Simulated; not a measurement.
# Ca2H2Br2, PBE: a self-consistent calculation at fixed positions

Program: an electronic-structure code (development build), plane waves with its own PAW datasets. The cell is a crystal's, with a point defect. It was generated, and needn't be a real material.

## Input

Lengths are in Å, energies in eV and positions fractional. Keys for the starting density, mixing and convergence are left out.

```yaml
crystal:
  lattice:
    - [3.980095, -0.028318, -0.00138]
    - [-0.028318, 3.91012, 0.020187]
    - [-0.002831, 0.041395, 8.095981]
  atoms:
    - { symbol: Ca, position: [0.034425, 0.478662, 0.124168] }
    - { symbol: Ca, position: [0.538925, 0.966524, 0.866177] }
    - { symbol: H, position: [0.045209, 0.964455, 0.007076] }
    - { symbol: Br, position: [0.517735, 0.505242, 0.983319] }
    - { symbol: Br, position: [0.992162, 0.487481, 0.673635] }
    - { symbol: H, position: [0.493606, 0.951606, 0.349052] }
kpoints:
  mp_grid: { grid: [5, 5, 3], shift: [0.0, 0.0, 0.5] }
magnetization:
  spin_polarized: false
scf:
  occupations: { method: methfessel_paxton, width: 0.2165 }
  lower_state_search: "off"
hamiltonian:
  pseudopotentials: { kind: paw }
  xc: pbe
basis:
  ecutwfc: 420
```

## Result

- Free energy: -9229.9422 eV per cell, -1538.3237 eV per atom (its zero depends on the PAW datasets)
- Energy extrapolated to zero smearing: -9229.9422 eV per cell
- Valence electrons: 36
- k-points at the start of the run: 38
- Spin: not polarised

Electrons near each atom are the smooth valence density's integral over a sphere (radii in Å: Ca 1.40, H 0.66, Br 1.40). The spheres may overlap, only waves up to 11 Å⁻¹ are summed, and the values aren't ionic charges.

| Atom | Electrons |
|---|---|
| Ca 1 | 8.95 |
| Ca 2 | 9.32 |
| H 3 | 0.69 |
| Br 4 | 7.06 |
| Br 5 | 6.08 |
| H 6 | 0.52 |

Long-wave Fourier components of the smooth valence density, as the integral over the cell of the density times exp(-iG·r), in electrons:

| h k l | d, Å | Re | Im |
|---|---|---|---|
| 0 0 1 | 8.096 | 15.9 | 5.68 |
| 0 0 2 | 4.048 | 1.76 | -1.84 |
| 1 0 0 | 3.980 | -0.03 | 0.60 |
| 0 1 0 | 3.910 | -6.66 | 0.82 |
| 1 0 -1 | 3.572 | -1.47 | 5.47 |
| 1 0 1 | 3.571 | -6.27 | -5.14 |
| 0 1 1 | 3.535 | -3.07 | 5.18 |
| 0 1 -1 | 3.506 | -0.85 | -3.97 |
| 1 0 -2 | 2.839 | -0.02 | 13.7 |
| 1 0 2 | 2.837 | -4.89 | -14.0 |
| 0 1 2 | 2.827 | -3.48 | 12.9 |
| 1 -1 0 | 2.809 | -9.68 | 3.85 |
| 0 1 -2 | 2.798 | 0.93 | -12.4 |
| 1 1 0 | 2.769 | -10.3 | -0.32 |

This state isn't known to be the ground state.
